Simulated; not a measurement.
# Ru4Gd2, PBE: a self-consistent calculation at fixed positions

Program: an electronic-structure code (development build), plane waves with its own PAW datasets. The cell is a known structure type with other elements put in, then strained and with its atoms displaced. It was generated, and needn't be a real material.

## Input

Lengths are in Å, energies in eV and positions fractional. Keys for the starting density, mixing and convergence are left out.

```yaml
crystal:
  lattice:
    - [-0.024825, 3.940332, 3.932041]
    - [3.910649, -0.00548, 3.912695]
    - [3.90386, 3.914198, 0.00131]
  atoms:
    - { symbol: Ru, position: [0.609031, 0.655638, 0.616756] }
    - { symbol: Ru, position: [0.142542, 0.602075, 0.628531] }
    - { symbol: Ru, position: [0.621737, 0.595056, 0.145932] }
    - { symbol: Ru, position: [0.623807, 0.11277, 0.625353] }
    - { symbol: Gd, position: [0.001136, 0.976685, 0.01366] }
    - { symbol: Gd, position: [0.235794, 0.248898, 0.267313] }
kpoints:
  mp_grid: { grid: [4, 4, 4], shift: [0.0, 0.0, 0.0] }
magnetization:
  spin_polarized: false
scf:
  occupations: { method: fermi_dirac }
  lower_state_search: "off"
hamiltonian:
  pseudopotentials: { kind: paw }
  xc: pbe
basis:
  ecutwfc: 420
```

## Result

- Free energy: -42165.7479 eV per cell, -7027.6247 eV per atom (its zero depends on the PAW datasets)
- Energy extrapolated to zero smearing: -42164.9027 eV per cell
- Valence electrons: 100
- k-points at the start of the run: 36
- Spin: not polarised

Electrons near each atom are the smooth valence density's integral over a sphere (radii in Å: Ru 1.40, Gd 1.40). The spheres may overlap, only waves up to 11 Å⁻¹ are summed, and the values aren't ionic charges.

| Atom | Electrons |
|---|---|
| Ru 1 | 15.01 |
| Ru 2 | 14.99 |
| Ru 3 | 15.00 |
| Ru 4 | 15.01 |
| Gd 5 | 15.85 |
| Gd 6 | 15.85 |

Long-wave Fourier components of the smooth valence density, as its integral over the cell times exp(-iG·r), in electrons:

| h k l | d, Å | Re | Im |
|---|---|---|---|
| 1 0 0 | 4.558 | -5.06 | 1.96 |
| 0 1 0 | 4.528 | -4.36 | 5.21 |
| 1 1 1 | 4.520 | -2.04 | -5.24 |
| 0 0 1 | 4.518 | -7.17 | 1.66 |
| 1 0 1 | 3.930 | 4.68 | -0.97 |
| 1 1 0 | 3.922 | -0.10 | 0.81 |
| 0 1 1 | 3.920 | -1.73 | 2.22 |
| 1 -1 0 | 2.786 | 19.2 | 3.30 |
| 2 1 1 | 2.783 | 19.4 | 3.26 |
| 1 0 -1 | 2.779 | 19.4 | 2.65 |
| 0 1 -1 | 2.769 | 19.2 | -0.83 |
| 1 2 1 | 2.766 | 19.1 | 6.24 |
| 1 1 2 | 2.764 | 19.3 | -0.47 |
| 2 0 1 | 2.378 | 17.4 | 18.3 |

This state isn't known to be the ground state.
